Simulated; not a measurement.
# Pb2As7N2F2, PBE: a self-consistent calculation at fixed positions

Program: an electronic-structure code (development build), plane waves with its own PAW datasets. The cell is a known structure type with other elements put in, at an estimated volume. It was generated, and needn't be a real material.

## Input

Lengths are in Å, energies in eV and positions fractional. Keys for the starting density, mixing and convergence are left out.

```yaml
crystal:
  lattice:
    - [-6.111377, 0.0, 0.0]
    - [0.0, 0.0, 5.80122]
    - [0.0, 8.898531, 2.90061]
  atoms:
    - { symbol: Pb, position: [0.0, 0.11948, 0.75804] }
    - { symbol: Pb, position: [0.0, 0.87752, 0.24196] }
    - { symbol: As, position: [0.5, 0.2883, 0.7654] }
    - { symbol: As, position: [0.5, 0.0537, 0.2346] }
    - { symbol: As, position: [0.2881, 0.6774, 0.6252] }
    - { symbol: As, position: [0.7119, 0.3026, 0.3748] }
    - { symbol: As, position: [0.7119, 0.6774, 0.6252] }
    - { symbol: As, position: [0.2881, 0.3026, 0.3748] }
    - { symbol: "N", position: [0.5, 0.5503, 0.6754] }
    - { symbol: "N", position: [0.5, 0.2257, 0.3246] }
    - { symbol: F, position: [0.746, 0.768, 0.0] }
    - { symbol: F, position: [0.254, 0.768, 0.0] }
    - { symbol: As, position: [0.0, 0.282, 0.0] }
kpoints:
  mp_grid: { grid: [3, 3, 2], shift: [0.5, 0.5, 0.0] }
magnetization:
  spin_polarized: false
scf:
  occupations: { method: fermi_dirac }
  lower_state_search: "off"
hamiltonian:
  pseudopotentials: { kind: paw }
  xc: pbe
basis:
  ecutwfc: 420
```

## Result

- Free energy: -60164.5144 eV per cell, -4628.0396 eV per atom (its zero depends on the PAW datasets)
- Energy extrapolated to zero smearing: -60164.3625 eV per cell
- Valence electrons: 157
- k-points at the start of the run: 8
- Spin: not polarised

Electrons near each atom are the smooth valence density's integral over a sphere (radii in Å: Pb 1.40, As 1.40, N 1.02, F 0.96). The spheres may overlap, only waves up to 11 Å⁻¹ are summed, and the values aren't ionic charges.

| Atom | Electrons |
|---|---|
| Pb 1 | 11.85 |
| Pb 2 | 11.85 |
| As 3 | 15.21 |
| As 4 | 15.21 |
| As 5 | 15.23 |
| As 6 | 15.23 |
| As 7 | 15.23 |
| As 8 | 15.23 |
| N 9 | 6.81 |
| N 10 | 6.81 |
| F 11 | 6.55 |
| F 12 | 6.55 |
| As 13 | 13.65 |

Long-wave Fourier components of the smooth valence density, as its integral over the cell times exp(-iG·r), in electrons:

| h k l | d, Å | Re | Im |
|---|---|---|---|
| 0 0 1 | 8.899 | -12.2 | 0.00 |
| 1 0 0 | 6.111 | -12.0 | 0.00 |
| 0 1 0 | 5.516 | 0.90 | -20.4 |
| 0 1 1 | 5.516 | 0.90 | -20.4 |
| 1 0 1 | 5.038 | 23.3 | 0.00 |
| 1 0 -1 | 5.038 | 23.3 | 0.00 |
| 0 0 2 | 4.449 | -23.6 | 0.00 |
| 0 1 2 | 4.148 | 29.4 | 21.3 |
| 0 1 -1 | 4.148 | 29.4 | 21.3 |
| 1 1 0 | 4.095 | 10.6 | 6.48 |
| 1 1 1 | 4.095 | 10.6 | 6.48 |
| 1 -1 0 | 4.095 | 10.6 | -6.48 |
| 1 -1 -1 | 4.095 | 10.6 | -6.48 |
| 1 0 2 | 3.597 | 19.4 | 0.00 |

This state isn't known to be the ground state.
